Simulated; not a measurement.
# Cl8Hg2Au2, r2SCAN with spin-orbit coupling: a self-consistent calculation at fixed positions

Program: an electronic-structure code (development build), plane waves with its own PAW datasets. The cell is a known structure type with other elements put in, at an estimated volume. It was generated, and needn't be a real material.

## Input

Lengths are in Å, energies in eV and positions fractional. Keys for the starting density, mixing and convergence are left out.

```yaml
crystal:
  lattice:
    - [0.0, 5.724308, 0.0]
    - [1.305156, -2.862154, 5.925396]
    - [9.466155, 0.0, 0.0]
  atoms:
    - { symbol: Cl, position: [0.313, 0.0374, 0.1446] }
    - { symbol: Cl, position: [0.7756, 0.9626, 0.3554] }
    - { symbol: Cl, position: [0.687, 0.9626, 0.8554] }
    - { symbol: Cl, position: [0.2244, 0.0374, 0.6446] }
    - { symbol: Hg, position: [0.7263, 0.5, 0.75] }
    - { symbol: Hg, position: [0.2737, 0.5, 0.25] }
    - { symbol: Cl, position: [0.1645, 0.371, 0.9306] }
    - { symbol: Cl, position: [0.2935, 0.629, 0.5694] }
    - { symbol: Cl, position: [0.8355, 0.629, 0.0694] }
    - { symbol: Cl, position: [0.7065, 0.371, 0.4306] }
    - { symbol: Au, position: [0.0, 0.0, 0.0] }
    - { symbol: Au, position: [0.5, 0.0, 0.5] }
kpoints:
  mp_grid: { grid: [4, 3, 2], shift: [0.0, 0.0, 0.0] }
magnetization:
  noncollinear: true
  spin_orbit: true
scf:
  occupations: { method: gaussian, width: 0.1759 }
hamiltonian:
  pseudopotentials: { kind: paw_fr }
  xc: r2scan
total_charge: 2
basis:
  ecutwfc: 500
```

## Result

- Free energy: -62560.8348 eV per cell, -5213.4029 eV per atom (its zero depends on the PAW datasets)
- Energy extrapolated to zero smearing: -62560.8112 eV per cell
- Valence electrons: 132
- k-points at the start of the run: 14
- Spin: spinor wavefunctions, with every site's spin moment under 0.01 μB

Electrons near each atom are the smooth valence density's integral over a sphere (radii in Å: Cl 1.28, Hg 1.40, Au 1.40). The spheres may overlap, only waves up to 11 Å⁻¹ are summed, and the values aren't ionic charges.

| Atom | Electrons |
|---|---|
| Cl 1 | 6.20 |
| Cl 2 | 6.20 |
| Cl 3 | 6.20 |
| Cl 4 | 6.20 |
| Hg 5 | 18.05 |
| Hg 6 | 18.05 |
| Cl 7 | 6.18 |
| Cl 8 | 6.18 |
| Cl 9 | 6.18 |
| Cl 10 | 6.18 |
| Au 11 | 18.21 |
| Au 12 | 18.21 |

Long-wave Fourier components of the smooth valence density, as its integral over the cell times exp(-iG·r), in electrons:

| h k l | d, Å | Re | Im |
|---|---|---|---|
| 0 1 0 | 5.925 | 5.03 | 0.00 |
| 1 0 0 | 5.154 | -4.74 | 0.00 |
| 1 -1 0 | 5.154 | 4.74 | 0.00 |
| 1 0 1 | 4.693 | 11.0 | 0.00 |
| 1 -1 -1 | 4.693 | 11.0 | 0.00 |
| 0 0 2 | 4.622 | 6.60 | 0.00 |
| 1 0 -1 | 4.333 | 55.3 | 0.00 |
| 1 -1 1 | 4.333 | 55.3 | 0.00 |
| 0 1 2 | 4.097 | 51.9 | 0.00 |
| 1 0 2 | 3.613 | -10.6 | 0.00 |
| 1 -1 -2 | 3.613 | 10.6 | 0.00 |
| 0 1 -2 | 3.315 | 36.0 | 0.00 |
| 1 0 -2 | 3.292 | 20.5 | 0.00 |
| 1 -1 2 | 3.292 | -20.5 | 0.00 |

This state isn't known to be the ground state.
